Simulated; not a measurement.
# B2O2Be2, Hartree-Fock: a self-consistent calculation at fixed positions

Program: an electronic-structure code (development build), plane waves with its own PAW datasets. The cell is a known structure type with other elements put in, then strained and with its atoms displaced. It was generated, and needn't be a real material.

## Input

Lengths are in Å, energies in eV and positions fractional. Keys for the starting density, mixing and convergence are left out.

```yaml
crystal:
  lattice:
    - [2.657696, 0.053247, -0.006052]
    - [0.053247, 2.611088, 0.041826]
    - [-0.01357, 0.093786, 5.725855]
  atoms:
    - { symbol: B, position: [0.954689, 0.552043, 0.152837] }
    - { symbol: B, position: [0.567942, 0.04244, 0.866754] }
    - { symbol: O, position: [0.069456, 7.1e-05, 0.007253] }
    - { symbol: O, position: [0.564575, 0.613123, 0.993288] }
    - { symbol: Be, position: [0.002246, 0.563733, 0.701327] }
    - { symbol: Be, position: [0.476093, 0.026132, 0.335814] }
kpoints:
  mp_grid: { grid: [5, 5, 2], shift: [0, 0, 0] }
magnetization:
  spin_polarized: false
scf:
  occupations: { method: fermi_dirac, width: 0.053 }
hamiltonian:
  pseudopotentials: { kind: paw }
  xc: hf
basis:
  ecutwfc: 420
```

## Result

The hybrid ran on the mesh above. Its free energy and density were then corrected to a 7×7×3 mesh, by adding the change that a PBE run showed between the two meshes.

- Free energy: -1583.1593 eV per cell, -263.8599 eV per atom (its zero depends on the PAW datasets)
- Valence electrons: 22
- k-points at the start of the run: 26
- Spin: not polarised

Electrons near each atom are the smooth valence density's integral over a sphere (radii in Å: B 1.15, O 0.95, Be 1.31). The spheres may overlap, only waves up to 11 Å⁻¹ are summed, and the values aren't ionic charges.

| Atom | Electrons |
|---|---|
| B 1 | 4.65 |
| B 2 | 5.20 |
| O 3 | 6.49 |
| O 4 | 6.67 |
| Be 5 | 2.11 |
| Be 6 | 2.00 |

Long-wave Fourier components of the smooth valence density, as its integral over the cell times exp(-iG·r), in electrons:

| h k l | d, Å | Re | Im |
|---|---|---|---|
| 0 0 1 | 5.724 | 12.6 | -0.10 |
| 0 0 2 | 2.862 | 7.36 | 0.25 |
| 1 0 0 | 2.656 | -0.07 | 0.71 |
| 0 1 0 | 2.608 | 1.04 | 2.76 |
| 1 0 -1 | 2.414 | 0.18 | 1.62 |
| 1 0 1 | 2.404 | -0.40 | -0.98 |
| 0 1 1 | 2.403 | 1.21 | 3.32 |
| 0 1 -1 | 2.345 | 0.73 | 1.65 |
| 0 1 2 | 1.960 | 0.78 | 2.33 |
| 1 0 -2 | 1.952 | 0.23 | 0.94 |
| 1 0 2 | 1.941 | -0.42 | -1.46 |
| 0 0 3 | 1.908 | 5.71 | 0.14 |
| 1 1 0 | 1.900 | 3.41 | -3.66 |
| 0 1 -2 | 1.897 | 0.70 | 1.87 |

This state isn't known to be the ground state.
